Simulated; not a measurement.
# La4Sb4Au4, r2SCAN: a self-consistent calculation at fixed positions

Program: an electronic-structure code (development build), plane waves with its own PAW datasets. The cell is strained, with displaced atoms. It was generated, and needn't be a real material.

## Input

Lengths are in Å, energies in eV and positions fractional. Keys for the starting density, mixing and convergence are left out.

```yaml
crystal:
  lattice:
    - [2.176685, 4.002597, 0.034294]
    - [-2.364083, 4.110786, 0.034744]
    - [-0.001631, 0.144639, 16.803418]
  atoms:
    - { symbol: La, position: [0.981066, 0.996787, 0.000961] }
    - { symbol: La, position: [0.016557, 0.99251, 0.500595] }
    - { symbol: Sb, position: [0.309597, 0.367089, 0.114147] }
    - { symbol: Sb, position: [0.684948, 0.651598, 0.616293] }
    - { symbol: Sb, position: [0.354107, 0.307077, 0.386595] }
    - { symbol: Sb, position: [0.659397, 0.663357, 0.886672] }
    - { symbol: Au, position: [0.353089, 0.33329, 0.660019] }
    - { symbol: Au, position: [0.651554, 0.67523, 0.160554] }
    - { symbol: Au, position: [0.345347, 0.304278, 0.849613] }
    - { symbol: Au, position: [0.709039, 0.658757, 0.341275] }
    - { symbol: La, position: [0.986942, 0.993041, 0.250561] }
    - { symbol: La, position: [0.998722, 0.979309, 0.752351] }
kpoints:
  mp_grid: { grid: [5, 5, 1], shift: [0.0, 0.0, 0.5] }
magnetization:
  spin_polarized: false
scf:
  occupations: { method: fermi_dirac }
  lower_state_search: "off"
hamiltonian:
  pseudopotentials: { kind: paw }
  xc: r2scan
basis:
  ecutwfc: 500
```

## Result

- Free energy: -103721.9021 eV per cell, -8643.4918 eV per atom (its zero depends on the PAW datasets)
- Energy extrapolated to zero smearing: -103721.8817 eV per cell
- Valence electrons: 180
- k-points at the start of the run: 13
- Spin: not polarised

Electrons near each atom are the smooth valence density's integral over a sphere (radii in Å: La 1.40, Sb 1.40, Au 1.40). The spheres may overlap, only waves up to 11 Å⁻¹ are summed, and the values aren't ionic charges.

| Atom | Electrons |
|---|---|
| La 1 | 8.16 |
| La 2 | 8.15 |
| Sb 3 | 13.30 |
| Sb 4 | 13.28 |
| Sb 5 | 13.31 |
| Sb 6 | 13.31 |
| Au 7 | 18.01 |
| Au 8 | 18.02 |
| Au 9 | 18.02 |
| Au 10 | 18.03 |
| La 11 | 8.25 |
| La 12 | 8.23 |

Long-wave Fourier components of the smooth valence density, as its integral over the cell times exp(-iG·r), in electrons:

| h k l | d, Å | Re | Im |
|---|---|---|---|
| 0 0 1 | 16.802 | 1.01 | -0.47 |
| 0 0 2 | 8.401 | -20.8 | 1.04 |
| 0 0 3 | 5.601 | 0.74 | 2.34 |
| 0 0 4 | 4.200 | -58.0 | 3.32 |
| 1 1 0 | 4.053 | -28.2 | 3.53 |
| 0 1 0 | 4.041 | -26.0 | 0.24 |
| 1 1 1 | 3.955 | -14.2 | 1.96 |
| 0 1 1 | 3.936 | 17.5 | 2.38 |
| 1 1 -1 | 3.925 | 16.2 | -2.45 |
| 0 1 -1 | 3.921 | -18.2 | -0.46 |
| 1 0 0 | 3.882 | -26.2 | 3.24 |
| 1 0 1 | 3.790 | 14.3 | -5.83 |
| 1 0 -1 | 3.776 | -17.5 | 1.05 |
| 1 1 2 | 3.675 | 8.61 | -5.72 |

This state isn't known to be the ground state.
